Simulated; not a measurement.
# MnLi2O2, r2SCAN with spin-orbit coupling: a self-consistent calculation at fixed positions

Program: an electronic-structure code (development build), plane waves with its own PAW datasets. The cell is a known structure type with other elements put in, at an estimated volume. It was generated, and needn't be a real material.

## Input

Lengths are in Å, energies in eV and positions fractional. Keys for the starting density, mixing and convergence are left out.

```yaml
crystal:
  lattice:
    - [0.0, 2.976271, 0.0]
    - [3.741598, 0.0, 0.0]
    - [1.870799, 1.488135, -4.678998]
  atoms:
    - { symbol: Mn, position: [0.0, 0.0, 0.0], spin: 4.5, spin_axis: [0.35605, 0.28322, -0.89051] }
    - { symbol: Li, position: [0.265, 0.265, 0.47] }
    - { symbol: Li, position: [0.735, 0.735, 0.53] }
    - { symbol: O, position: [0.643, 0.143, 0.714] }
    - { symbol: O, position: [0.357, 0.857, 0.286] }
kpoints:
  mp_grid: { grid: [6, 5, 4], shift: [0.5, 0.5, 0.5] }
magnetization:
  noncollinear: true
  spin_orbit: true
scf:
  occupations: { method: fermi_dirac }
hamiltonian:
  pseudopotentials: { kind: paw_fr }
  xc: r2scan
basis:
  ecutwfc: 500
```

## Result

- Free energy: -5454.3543 eV per cell, -1090.8709 eV per atom (its zero depends on the PAW datasets)
- Energy extrapolated to zero smearing: -5454.3210 eV per cell
- Valence electrons: 33
- k-points at the start of the run: 60
- Spin: spinor wavefunctions
- Total spin moment of the cell: about (1.4, 1.1, -3.6) μB

Electrons near each atom are the smooth valence density's integral over a sphere (radii in Å: Mn 1.40, Li 1.40, O 0.95). The spheres may overlap, only waves up to 11 Å⁻¹ are summed, and the values aren't ionic charges. The spin moments are the program's own, under a smooth weight round each atom that overlaps its neighbours', so an atom can show some of a neighbour's spin and they needn't add up to the total.

| Atom | Electrons | Spin moment (x, y, z), μB |
|---|---|---|
| Mn 1 | 14.63 | 1.28, 1.02, -3.20 |
| Li 2 | 3.93 | 0.01, 0.01, -0.03 |
| Li 3 | 3.93 | 0.01, 0.01, -0.03 |
| O 4 | 5.77 | 0.12, 0.09, -0.30 |
| O 5 | 5.77 | 0.12, 0.09, -0.30 |

Long-wave Fourier components of the smooth valence density, as its integral over the cell times exp(-iG·r), in electrons:

| h k l | d, Å | Re | Im |
|---|---|---|---|
| 0 0 1 | 4.679 | 5.50 | 0.00 |
| 0 1 0 | 3.474 | 16.9 | 0.00 |
| 0 1 1 | 3.474 | 16.9 | 0.00 |
| 1 0 0 | 2.836 | 4.17 | 0.00 |
| 1 0 1 | 2.836 | 4.17 | 0.00 |
| 0 1 2 | 2.396 | 2.88 | 0.00 |
| 0 1 -1 | 2.396 | 2.88 | 0.00 |
| 0 0 2 | 2.340 | 5.22 | 0.00 |
| 1 1 1 | 2.329 | 4.60 | 0.00 |
| 1 -1 0 | 2.329 | 4.60 | 0.00 |
| 1 0 -1 | 2.153 | 15.1 | 0.00 |
| 1 0 2 | 2.153 | 15.1 | 0.00 |
| 1 1 0 | 2.085 | 6.31 | 0.00 |
| 1 -1 -1 | 2.085 | 6.31 | 0.00 |

This state isn't known to be the ground state.
